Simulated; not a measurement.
# S4Nb2Na2, PBE: a self-consistent calculation at fixed positions

Program: an electronic-structure code (development build), plane waves with its own PAW datasets. The cell is strained, with displaced atoms. It was generated, and needn't be a real material.

## Input

Lengths are in Å, energies in eV and positions fractional. Keys for the starting density, mixing and convergence are left out.

```yaml
crystal:
  lattice:
    - [1.628674, 2.917368, -0.005912]
    - [-1.687792, 2.9515, -0.002333]
    - [-0.015441, -0.020535, 14.393157]
  atoms:
    - { symbol: S, position: [0.312734, 0.341164, 0.138289] }
    - { symbol: S, position: [0.654751, 0.672121, 0.642862] }
    - { symbol: S, position: [0.305394, 0.369957, 0.355547] }
    - { symbol: S, position: [0.651567, 0.660355, 0.856324] }
    - { symbol: Nb, position: [0.970974, 0.013202, 0.246173] }
    - { symbol: Nb, position: [0.979191, 0.005178, 0.742751] }
    - { symbol: Na, position: [0.016146, 0.027296, 0.017346] }
    - { symbol: Na, position: [0.063626, 0.991626, 0.499647] }
kpoints:
  mp_grid: { grid: [6, 6, 2], shift: [0.0, 0.5, 0.5] }
magnetization:
  spin_polarized: false
scf:
  occupations: { method: fermi_dirac }
  lower_state_search: "off"
hamiltonian:
  pseudopotentials: { kind: paw }
  xc: pbe
basis:
  ecutwfc: 420
```

## Result

- Free energy: -15695.0463 eV per cell, -1961.8808 eV per atom (its zero depends on the PAW datasets)
- Energy extrapolated to zero smearing: -15695.0418 eV per cell
- Valence electrons: 68
- k-points at the start of the run: 36
- Spin: not polarised

Electrons near each atom are the smooth valence density's integral over a sphere (radii in Å: S 1.32, Nb 1.40, Na 1.40). The spheres may overlap, only waves up to 11 Å⁻¹ are summed, and the values aren't ionic charges.

| Atom | Electrons |
|---|---|
| S 1 | 5.61 |
| S 2 | 5.66 |
| S 3 | 5.53 |
| S 4 | 5.45 |
| Nb 5 | 11.51 |
| Nb 6 | 11.56 |
| Na 7 | 8.44 |
| Na 8 | 8.37 |

Long-wave Fourier components of the smooth valence density, as the integral over the cell of the density times exp(-iG·r), in electrons:

| h k l | d, Å | Re | Im |
|---|---|---|---|
| 0 0 1 | 14.393 | -0.17 | -0.87 |
| 0 0 2 | 7.197 | -10.9 | -3.43 |
| 0 0 3 | 4.798 | 0.42 | -2.71 |
| 0 0 4 | 3.598 | 16.9 | -1.27 |
| 1 1 0 | 2.934 | 21.0 | -2.98 |
| 0 1 0 | 2.912 | 20.5 | -1.14 |
| 0 0 5 | 2.879 | -2.05 | -3.64 |
| 1 1 -1 | 2.877 | -6.67 | 0.78 |
| 1 1 1 | 2.873 | 6.42 | 0.02 |
| 1 0 0 | 2.862 | 20.6 | -1.78 |
| 0 1 1 | 2.855 | -6.82 | -2.07 |
| 0 1 -1 | 2.854 | 6.46 | -1.49 |
| 1 0 -1 | 2.809 | 6.32 | 3.21 |
| 1 0 1 | 2.805 | -5.91 | 0.33 |

This state isn't known to be the ground state.
